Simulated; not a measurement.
# O12Co2Sr4Ru2, PBE: a self-consistent calculation at fixed positions

Program: an electronic-structure code (development build), plane waves with its own PAW datasets. The cell is a known structure type with other elements put in, at an estimated volume. It was generated, and needn't be a real material.

## Input

Lengths are in Å, energies in eV and positions fractional. Keys for the starting density, mixing and convergence are left out.

```yaml
crystal:
  lattice:
    - [5.53285736, 5.53285736, 0.0]
    - [-5.53285736, 5.53285736, 0.0]
    - [2.76642868, 2.76642868, -3.93928971]
  atoms:
    - { symbol: O, position: [0.258, 0.969, 0.0] }
    - { symbol: O, position: [0.758, 0.469, 0.0] }
    - { symbol: O, position: [0.031, 0.258, 0.0] }
    - { symbol: O, position: [0.531, 0.758, 0.0] }
    - { symbol: O, position: [0.242, 0.531, 0.0] }
    - { symbol: O, position: [0.742, 0.031, 0.0] }
    - { symbol: O, position: [0.469, 0.242, 0.0] }
    - { symbol: O, position: [0.969, 0.742, 0.0] }
    - { symbol: O, position: [0.255, 0.0, 0.49] }
    - { symbol: O, position: [0.755, 0.5, 0.49] }
    - { symbol: O, position: [0.245, 0.5, 0.51] }
    - { symbol: O, position: [0.745, 0.0, 0.51] }
    - { symbol: Co, position: [0.0, 0.5, 0.0], spin: 3.0 }
    - { symbol: Co, position: [0.5, 0.0, 0.0], spin: 3.0 }
    - { symbol: Sr, position: [0.0, 0.75, 0.5] }
    - { symbol: Sr, position: [0.5, 0.25, 0.5] }
    - { symbol: Sr, position: [0.0, 0.25, 0.5] }
    - { symbol: Sr, position: [0.5, 0.75, 0.5] }
    - { symbol: Ru, position: [0.0, 0.0, 0.0], spin: 2.0 }
    - { symbol: Ru, position: [0.5, 0.5, 0.0], spin: 2.0 }
kpoints:
  mp_grid: { grid: [3, 3, 5], shift: [0.5, 0.5, 0.0] }
magnetization:
  spin_polarized: true
scf:
  occupations: { method: gaussian, width: 0.1518 }
hamiltonian:
  pseudopotentials: { kind: paw }
  xc: pbe
basis:
  ecutwfc: 420
```

## Result

- Free energy: -43001.0458 eV per cell, -2150.0523 eV per atom (its zero depends on the PAW datasets)
- Energy extrapolated to zero smearing: -43000.9779 eV per cell
- Valence electrons: 178
- k-points at the start of the run: 23
- Spin: collinear
- Total spin moment of the cell: about 9.0 μB

Electrons near each atom are the smooth valence density's integral over a sphere (radii in Å: O 0.95, Co 1.39, Sr 1.40, Ru 1.40). The spheres may overlap, only waves up to 11 Å⁻¹ are summed, and the values aren't ionic charges. The spin moments are the program's own, from other spheres that don't overlap.

| Atom | Electrons | Spin moment, μB |
|---|---|---|
| O 1 | 5.66 | 0.14 |
| O 2 | 5.66 | 0.14 |
| O 3 | 5.66 | 0.14 |
| O 4 | 5.66 | 0.14 |
| O 5 | 5.66 | 0.14 |
| O 6 | 5.66 | 0.14 |
| O 7 | 5.66 | 0.14 |
| O 8 | 5.66 | 0.14 |
| O 9 | 5.66 | 0.18 |
| O 10 | 5.66 | 0.18 |
| O 11 | 5.66 | 0.18 |
| O 12 | 5.66 | 0.18 |
| Co 13 | 17.67 | 1.46 |
| Co 14 | 17.67 | 1.46 |
| Sr 15 | 8.05 | 0.01 |
| Sr 16 | 8.05 | 0.01 |
| Sr 17 | 8.05 | 0.01 |
| Sr 18 | 8.05 | 0.01 |
| Ru 19 | 15.41 | 1.43 |
| Ru 20 | 15.41 | 1.43 |

Long-wave Fourier components of the smooth valence density, as the integral over the cell of the density times exp(-iG·r), in electrons:

| h k l | d, Å | Re | Im |
|---|---|---|---|
| 1 1 0 | 4.528 | -7.05 | 0.00 |
| 1 -1 0 | 4.528 | -7.05 | 0.00 |
| 1 1 1 | 4.528 | -7.05 | 0.00 |
| 1 -1 1 | 4.528 | -7.05 | 0.00 |
| 0 0 1 | 3.939 | 46.7 | 0.00 |
| 0 2 0 | 3.912 | 45.1 | 0.00 |
| 2 0 1 | 3.912 | 45.1 | 0.00 |
| 0 2 1 | 2.776 | 39.9 | 0.00 |
| 0 2 -1 | 2.776 | 39.9 | 0.00 |
| 2 0 0 | 2.776 | 39.9 | 0.00 |
| 2 0 2 | 2.776 | 39.9 | 0.00 |
| 2 2 1 | 2.766 | 43.7 | 0.00 |
| 2 -2 1 | 2.766 | 43.7 | 0.00 |
| 1 1 2 | 2.373 | -6.96 | 0.00 |

This state isn't known to be the ground state.
